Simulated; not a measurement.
# Cs4In2P4, a composed functional: a self-consistent calculation at fixed positions

Program: an electronic-structure code (development build), plane waves with its own PAW datasets. The cell is a known structure type with other elements put in, at an estimated volume. It was generated, and needn't be a real material.

## Input

Lengths are in Å, energies in eV and positions fractional. Keys for the starting density, mixing and convergence are left out.

```yaml
crystal:
  lattice:
    - [0.0, 0.0, 6.296588]
    - [7.178171, -3.79157, 3.148294]
    - [7.178171, 3.79157, -3.148294]
  atoms:
    - { symbol: Cs, position: [0.3364, 0.0147, 0.6875] }
    - { symbol: Cs, position: [0.6636, 0.9853, 0.3125] }
    - { symbol: Cs, position: [0.1636, 0.6875, 0.0147] }
    - { symbol: Cs, position: [0.8364, 0.3125, 0.9853] }
    - { symbol: In, position: [0.25, 0.5, 0.5] }
    - { symbol: In, position: [0.75, 0.5, 0.5] }
    - { symbol: P, position: [0.348, 0.7393, 0.4353] }
    - { symbol: P, position: [0.652, 0.2607, 0.5647] }
    - { symbol: P, position: [0.152, 0.4353, 0.7393] }
    - { symbol: P, position: [0.848, 0.5647, 0.2607] }
kpoints:
  mp_grid: { grid: [4, 3, 3], shift: [0.0, 0.5, 0.5] }
magnetization:
  spin_polarized: false
scf:
  occupations: { method: fermi_dirac }
  lower_state_search: "off"
hamiltonian:
  pseudopotentials: { kind: paw }
  xc:
    exchange: { pbe: { weight: 1.0, kappa: 0.762, mu: 0.1382 } }
    correlation: lda
basis:
  ecutwfc: 420
```

## Result

- Free energy: -36804.5010 eV per cell, -3680.4501 eV per atom (its zero depends on the PAW datasets)
- Energy extrapolated to zero smearing: -36804.3508 eV per cell
- Valence electrons: 82
- k-points at the start of the run: 14
- Spin: not polarised

Electrons near each atom are the smooth valence density's integral over a sphere (radii in Å: Cs 1.40, In 1.40, P 1.39). The spheres may overlap, only waves up to 11 Å⁻¹ are summed, and the values aren't ionic charges.

| Atom | Electrons |
|---|---|
| Cs 1 | 6.71 |
| Cs 2 | 6.71 |
| Cs 3 | 6.71 |
| Cs 4 | 6.71 |
| In 5 | 12.15 |
| In 6 | 12.15 |
| P 7 | 4.70 |
| P 8 | 4.70 |
| P 9 | 4.70 |
| P 10 | 4.70 |

Long-wave Fourier components of the smooth valence density, as its integral over the cell times exp(-iG·r), in electrons:

| h k l | d, Å | Re | Im |
|---|---|---|---|
| 0 1 1 | 7.178 | 22.7 | 0.00 |
| 0 0 1 | 6.705 | -22.7 | 0.00 |
| 0 1 0 | 6.705 | -22.7 | 0.00 |
| 0 1 2 | 4.047 | -27.2 | 0.00 |
| 0 2 1 | 4.047 | -27.2 | 0.00 |
| 1 0 -2 | 4.015 | 6.49 | 0.00 |
| 1 1 1 | 4.015 | 6.49 | 0.00 |
| 1 2 0 | 4.015 | -6.49 | 0.00 |
| 1 -1 -1 | 4.015 | -6.49 | 0.00 |
| 0 1 -1 | 3.792 | 5.91 | 0.00 |
| 0 2 2 | 3.589 | -2.24 | 0.00 |
| 0 0 2 | 3.353 | 16.9 | 0.00 |
| 0 2 0 | 3.353 | 16.9 | 0.00 |
| 1 0 1 | 3.168 | 13.7 | 0.00 |

This state isn't known to be the ground state.
